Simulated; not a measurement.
# Ag5CdMgCa3As3, a composed functional: a self-consistent calculation at fixed positions

Program: an electronic-structure code (development build), plane waves with its own PAW datasets. The cell is a stack of two films. It was generated, and needn't be a real material.

## Input

Lengths are in Å, energies in eV and positions fractional. Keys for the starting density, mixing and convergence are left out.

```yaml
crystal:
  lattice:
    - [4.352705, -0.041167, 0.086647]
    - [0.063571, -6.703412, -0.045374]
    - [0.180002, 0.061041, 9.24703]
  atoms:
    - { symbol: Ag, position: [0.552429, 0.448282, 0.128313] }
    - { symbol: Ag, position: [0.560399, 0.945708, 0.122952] }
    - { symbol: Cd, position: [0.008575, 0.205116, 0.11037] }
    - { symbol: Mg, position: [0.075066, 0.689724, 0.150088] }
    - { symbol: Ag, position: [0.836081, 0.4226, 0.529578] }
    - { symbol: Ag, position: [0.916303, 0.912465, 0.876666] }
    - { symbol: Ag, position: [0.855793, 0.834786, 0.381423] }
    - { symbol: Ca, position: [0.421123, 0.276555, 0.754245] }
    - { symbol: Ca, position: [0.252803, 0.746751, 0.637419] }
    - { symbol: Ca, position: [0.384293, 0.155188, 0.333683] }
    - { symbol: As, position: [0.848748, 0.081515, 0.593762] }
    - { symbol: As, position: [0.886279, 0.559637, 0.832899] }
    - { symbol: As, position: [0.357505, 0.608022, 0.384162] }
kpoints:
  mp_grid: { grid: [4, 3, 2], shift: [0.0, 0.0, 0.5] }
magnetization:
  spin_polarized: false
scf:
  occupations: { method: methfessel_paxton, width: 0.011 }
  lower_state_search: "off"
hamiltonian:
  pseudopotentials: { kind: paw }
  xc: { exchange: pbe, correlation: pbe }
basis:
  ecutwfc: 420
```

## Result

- Free energy: -68151.4180 eV per cell, -5242.4168 eV per atom (its zero depends on the PAW datasets)
- Energy extrapolated to zero smearing: -68151.4180 eV per cell
- Valence electrons: 200
- k-points at the start of the run: 12
- Spin: not polarised

Electrons near each atom are the smooth valence density's integral over a sphere (radii in Å: Ag 1.40, Cd 1.40, Mg 1.40, Ca 1.40, As 1.40). The spheres may overlap, only waves up to 11 Å⁻¹ are summed, and the values aren't ionic charges.

| Atom | Electrons |
|---|---|
| Ag 1 | 18.19 |
| Ag 2 | 18.23 |
| Cd 3 | 18.93 |
| Mg 4 | 9.15 |
| Ag 5 | 18.21 |
| Ag 6 | 18.17 |
| Ag 7 | 18.28 |
| Ca 8 | 8.54 |
| Ca 9 | 8.71 |
| Ca 10 | 8.69 |
| As 11 | 14.32 |
| As 12 | 14.14 |
| As 13 | 14.24 |

Long-wave Fourier components of the smooth valence density, as its integral over the cell times exp(-iG·r), in electrons:

| h k l | d, Å | Re | Im |
|---|---|---|---|
| 0 0 1 | 9.241 | 1.76 | -22.7 |
| 0 1 0 | 6.702 | 1.60 | 7.01 |
| 0 1 -1 | 5.462 | 8.48 | -3.57 |
| 0 1 1 | 5.390 | 12.1 | -6.47 |
| 0 0 2 | 4.620 | 4.04 | -19.0 |
| 1 0 0 | 4.350 | 22.3 | 32.2 |
| 1 0 1 | 3.997 | -11.3 | 21.2 |
| 1 0 -1 | 3.877 | 7.55 | -24.7 |
| 0 1 -2 | 3.829 | 33.6 | -3.69 |
| 0 1 2 | 3.780 | -35.3 | -6.22 |
| 1 1 0 | 3.681 | 13.8 | 16.4 |
| 1 -1 0 | 3.617 | 10.1 | 1.50 |
| 1 1 1 | 3.451 | -13.2 | 0.75 |
| 1 -1 1 | 3.415 | 26.6 | -9.07 |

This state isn't known to be the ground state.
